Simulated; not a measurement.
# BaHCl, PBE: a self-consistent calculation at fixed positions

Program: an electronic-structure code (development build), plane waves with its own PAW datasets. The system is an isolated atom, molecule or cluster in a periodic box.

## Input

Lengths are in Å, energies in eV and positions fractional. Keys for the starting density, mixing and convergence are left out.

```yaml
crystal:
  lattice:
    - [14.799653, 0.0, 0.0]
    - [0.0, 14.799653, 0.0]
    - [0.0, 0.0, 14.799653]
  atoms:
    - { symbol: Ba, position: [0.5, 0.5, 0.5] }
    - { symbol: H, position: [0.626449187, 0.5, 0.58772166] }
    - { symbol: Cl, position: [0.3267735, 0.5, 0.62017251] }
kpoints:
  mp_grid: { grid: [1, 1, 1], shift: [0.0, 0.0, 0.0] }
magnetization:
  spin_polarized: false
scf:
  occupations: { method: cold, width: 0.1103 }
  lower_state_search: "off"
hamiltonian:
  pseudopotentials: { kind: paw }
  xc: pbe
basis:
  ecutwfc: 420
```

## Result

- Free energy: -7046.1410 eV per cell, -2348.7137 eV per atom (its zero depends on the PAW datasets)
- Energy extrapolated to zero smearing: -7046.1410 eV per cell
- Valence electrons: 18
- k-points at the start of the run: 1
- Spin: not polarised

Electrons near each atom are the smooth valence density's integral over a sphere (radii in Å: Ba 1.40, H 0.66, Cl 1.28). The spheres may overlap, only waves up to 11 Å⁻¹ are summed, and the values aren't ionic charges.

| Atom | Electrons |
|---|---|
| Ba 1 | 7.32 |
| H 2 | 0.61 |
| Cl 3 | 6.14 |

Long-wave Fourier components of the smooth valence density, as its integral over the cell times exp(-iG·r), in electrons:

| h k l | d, Å | Re | Im |
|---|---|---|---|
| 0 0 1 | 14.800 | -15.1 | 5.85 |
| 0 1 0 | 14.800 | -17.4 | 0.00 |
| 1 0 0 | 14.800 | -12.9 | -5.52 |
| 0 1 1 | 10.465 | 14.6 | -5.65 |
| 0 1 -1 | 10.465 | 14.6 | 5.65 |
| 1 0 1 | 10.465 | 15.2 | 0.94 |
| 1 0 -1 | 10.465 | 7.63 | 6.62 |
| 1 1 0 | 10.465 | 12.5 | 5.33 |
| 1 -1 0 | 10.465 | 12.5 | 5.33 |
| 1 1 1 | 8.545 | -14.6 | -0.91 |
| 1 1 -1 | 8.545 | -7.37 | -6.39 |
| 1 -1 1 | 8.545 | -14.6 | -0.91 |
| 1 -1 -1 | 8.545 | -7.37 | -6.39 |
| 0 0 2 | 7.400 | 8.61 | -7.90 |

This state isn't known to be the ground state.
